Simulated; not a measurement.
# Pt2O6Er4, PBE: a self-consistent calculation at fixed positions

Program: an electronic-structure code (development build), plane waves with its own PAW datasets. The cell is a known structure type with other elements put in, then strained and with its atoms displaced. It was generated, and needn't be a real material.

## Input

Lengths are in Å, energies in eV and positions fractional. Keys for the starting density, mixing and convergence are left out.

```yaml
crystal:
  lattice:
    - [0.226639, 5.828807, 0.02589]
    - [5.139888, -2.715221, -0.051445]
    - [0.038708, -0.022877, -5.262179]
  atoms:
    - { symbol: Pt, position: [0.175348, 0.001771, 0.495923] }
    - { symbol: Pt, position: [0.823223, 0.007439, 0.004369] }
    - { symbol: O, position: [0.127417, 0.000543, 0.133752] }
    - { symbol: O, position: [0.863563, 0.000147, 0.62726] }
    - { symbol: Er, position: [0.524764, 0.351195, 0.987353] }
    - { symbol: Er, position: [0.487697, 0.652588, 0.480367] }
    - { symbol: Er, position: [0.170991, 0.640083, 0.98603] }
    - { symbol: Er, position: [0.832144, 0.353402, 0.483043] }
    - { symbol: O, position: [0.479036, 0.306776, 0.587001] }
    - { symbol: O, position: [0.514258, 0.687759, 0.087731] }
    - { symbol: O, position: [0.168543, 0.693869, 0.594116] }
    - { symbol: O, position: [0.830957, 0.298508, 0.090795] }
kpoints:
  mp_grid: { grid: [4, 4, 4], shift: [0.0, 0.0, 0.5] }
magnetization:
  spin_polarized: false
scf:
  occupations: { method: fermi_dirac }
  lower_state_search: "off"
hamiltonian:
  pseudopotentials: { kind: paw }
  xc: pbe
basis:
  ecutwfc: 420
```

## Result

- Free energy: -76793.1868 eV per cell, -6399.4322 eV per atom (its zero depends on the PAW datasets)
- Energy extrapolated to zero smearing: -76792.3050 eV per cell
- Valence electrons: 160
- k-points at the start of the run: 32
- Spin: not polarised

Electrons near each atom are the smooth valence density's integral over a sphere (radii in Å: Pt 1.40, O 0.95, Er 1.40). The spheres may overlap, only waves up to 11 Å⁻¹ are summed, and the values aren't ionic charges.

| Atom | Electrons |
|---|---|
| Pt 1 | 17.84 |
| Pt 2 | 18.00 |
| O 3 | 5.79 |
| O 4 | 5.76 |
| Er 5 | 20.65 |
| Er 6 | 20.63 |
| Er 7 | 20.65 |
| Er 8 | 20.60 |
| O 9 | 5.90 |
| O 10 | 5.92 |
| O 11 | 5.94 |
| O 12 | 6.06 |

Long-wave Fourier components of the smooth valence density, as its integral over the cell times exp(-iG·r), in electrons:

| h k l | d, Å | Re | Im |
|---|---|---|---|
| 0 0 1 | 5.262 | -0.03 | -2.04 |
| 1 0 0 | 5.260 | -3.78 | 1.33 |
| 0 1 0 | 5.241 | -11.8 | -1.27 |
| 1 -1 0 | 4.928 | -4.05 | 1.53 |
| 0 1 1 | 3.742 | -1.16 | -1.66 |
| 1 0 -1 | 3.722 | -2.74 | 0.93 |
| 1 0 1 | 3.718 | 2.22 | 1.14 |
| 0 1 -1 | 3.685 | -0.91 | -0.97 |
| 1 -1 -1 | 3.624 | -4.06 | 4.25 |
| 1 -1 1 | 3.569 | 1.30 | 2.67 |
| 1 1 0 | 3.102 | 56.5 | -0.73 |
| 2 -1 0 | 2.908 | -44.6 | 0.57 |
| 1 -2 0 | 2.898 | 54.9 | -0.61 |
| 1 1 1 | 2.682 | -14.8 | 44.6 |

This state isn't known to be the ground state.
